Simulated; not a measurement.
# SeOAlH2, r2SCAN: a self-consistent calculation at fixed positions

Program: an electronic-structure code (development build), plane waves with its own PAW datasets. The system is an isolated atom, molecule or cluster in a periodic box.

## Input

Lengths are in Å, energies in eV and positions fractional. Keys for the starting density, mixing and convergence are left out.

```yaml
crystal:
  lattice:
    - [10.80772, 0.0, 0.0]
    - [0.0, 11.266028, 0.0]
    - [0.0, 0.0, 10.461617]
  atoms:
    - { symbol: Se, position: [0.452136043, 0.360157087, 0.600389031] }
    - { symbol: O, position: [0.509636526, 0.412691307, 0.443357836] }
    - { symbol: Al, position: [0.602705427, 0.549614792, 0.476948383], spin: 1.0 }
    - { symbol: H, position: [0.381421453, 0.474952473, 0.631646046] }
    - { symbol: H, position: [0.618578547, 0.639842913, 0.368353954] }
kpoints:
  mp_grid: { grid: [1, 1, 1], shift: [0.0, 0.0, 0.0] }
magnetization:
  spin_polarized: true
scf:
  occupations: { method: fermi_dirac }
hamiltonian:
  pseudopotentials: { kind: paw }
  xc: r2scan
basis:
  ecutwfc: 500
```

## Result

- Free energy: -6615.5385 eV per cell, -1323.1077 eV per atom (its zero depends on the PAW datasets)
- Energy extrapolated to zero smearing: -6615.5385 eV per cell
- Valence electrons: 27
- k-points at the start of the run: 1
- Spin: collinear
- Total spin moment of the cell: about 1.0 μB

Electrons near each atom are the smooth valence density's integral over a sphere (radii in Å: Se 1.40, O 0.95, Al 1.40, H 0.66). The spheres may overlap, only waves up to 11 Å⁻¹ are summed, and the values aren't ionic charges. The spin moments are the program's own, from other spheres that don't overlap.

| Atom | Electrons | Spin moment, μB |
|---|---|---|
| Se 1 | 15.25 | 0.00 |
| O 2 | 5.67 | 0.04 |
| Al 3 | 2.22 | 0.04 |
| H 4 | 0.67 | 0.00 |
| H 5 | 0.70 | 0.10 |

Long-wave Fourier components of the smooth valence density, as its integral over the cell times exp(-iG·r), in electrons:

| h k l | d, Å | Re | Im |
|---|---|---|---|
| 0 1 0 | 11.266 | -18.9 | -13.7 |
| 1 0 0 | 10.808 | -24.1 | -2.64 |
| 0 0 1 | 10.462 | -21.7 | 6.55 |
| 1 1 0 | 7.799 | 12.6 | 14.5 |
| 1 -1 0 | 7.799 | 21.2 | -11.6 |
| 0 1 1 | 7.666 | 21.8 | 7.32 |
| 0 1 -1 | 7.666 | 8.92 | 14.9 |
| 1 0 1 | 7.517 | 23.2 | -4.03 |
| 1 0 -1 | 7.517 | 15.8 | 7.95 |
| 1 1 1 | 6.253 | -18.7 | -9.80 |
| 1 1 -1 | 6.253 | -2.24 | -13.4 |
| 1 -1 1 | 6.253 | -13.8 | 14.6 |
| 1 -1 -1 | 6.253 | -20.3 | 4.60 |
| 0 2 0 | 5.633 | 1.91 | 17.2 |

This state isn't known to be the ground state.
